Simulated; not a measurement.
# Li2GeTeO6, a composed functional: a self-consistent calculation at fixed positions

Program: an electronic-structure code (development build), plane waves with its own PAW datasets. The cell matches entry 7710433 of the Crystallography Open Database, at 1.013 times its volume per atom.

## Input

Lengths are in Å, energies in eV and positions fractional. Keys for the starting density, mixing and convergence are left out.

```yaml
crystal:
  lattice:
    - [2.508623, 4.34506, 0.0]
    - [-2.508623, 4.34506, 0.0]
    - [0.0, -2.896707, 4.798651]
  atoms:
    - { symbol: Li, position: [0.30167, 0.30167, 0.90501] }
    - { symbol: Li, position: [0.03233, 0.03233, 0.09699] }
    - { symbol: Ge, position: [0.50701, 0.50701, 0.52103] }
    - { symbol: Te, position: [0.82695, 0.82695, 0.48085] }
    - { symbol: O, position: [0.873, 0.617, 0.725] }
    - { symbol: O, position: [0.235, 0.873, 0.725] }
    - { symbol: O, position: [0.617, 0.235, 0.725] }
    - { symbol: O, position: [0.103, 0.455, 0.275] }
    - { symbol: O, position: [0.717, 0.103, 0.275] }
    - { symbol: O, position: [0.455, 0.717, 0.275] }
kpoints:
  mp_grid: { grid: [4, 4, 4], shift: [0.0, 0.0, 0.5] }
magnetization:
  spin_polarized: false
scf:
  occupations: { method: cold, width: 0.0546 }
  lower_state_search: "off"
hamiltonian:
  pseudopotentials: { kind: paw }
  xc:
    exchange: { pbe: { weight: 1.0, kappa: 0.666, mu: 0.1701 } }
    correlation: pbe
basis:
  ecutwfc: 420
```

## Result

- Free energy: -14989.3620 eV per cell, -1498.9362 eV per atom (its zero depends on the PAW datasets)
- Energy extrapolated to zero smearing: -14989.3620 eV per cell
- Valence electrons: 72
- k-points at the start of the run: 12
- Spin: not polarised

Electrons near each atom are the smooth valence density's integral over a sphere (radii in Å: Li 1.40, Ge 1.40, Te 1.40, O 0.95). The spheres may overlap, only waves up to 11 Å⁻¹ are summed, and the values aren't ionic charges.

| Atom | Electrons |
|---|---|
| Li 1 | 3.02 |
| Li 2 | 3.09 |
| Ge 3 | 14.40 |
| Te 4 | 15.38 |
| O 5 | 5.76 |
| O 6 | 5.76 |
| O 7 | 5.76 |
| O 8 | 5.76 |
| O 9 | 5.76 |
| O 10 | 5.76 |

Long-wave Fourier components of the smooth valence density, as its integral over the cell times exp(-iG·r), in electrons:

| h k l | d, Å | Re | Im |
|---|---|---|---|
| 0 0 1 | 4.799 | -24.9 | 0.05 |
| 0 1 0 | 4.160 | -5.88 | 10.6 |
| 1 0 0 | 4.160 | -5.88 | 10.6 |
| 1 1 -1 | 4.160 | -5.88 | -10.6 |
| 0 1 -1 | 3.720 | 6.35 | -10.7 |
| 1 0 -1 | 3.720 | 6.35 | -10.7 |
| 1 1 0 | 3.720 | 6.35 | 10.7 |
| 0 1 1 | 2.772 | 6.59 | -11.1 |
| 1 0 1 | 2.772 | 6.59 | -11.1 |
| 1 1 -2 | 2.772 | 6.59 | 11.1 |
| 1 2 -1 | 2.509 | 8.52 | 0.08 |
| 1 -1 0 | 2.509 | 8.52 | 0.08 |
| 2 1 -1 | 2.509 | 8.52 | -0.08 |
| 0 1 -2 | 2.400 | -3.22 | 3.88 |

This state isn't known to be the ground state.
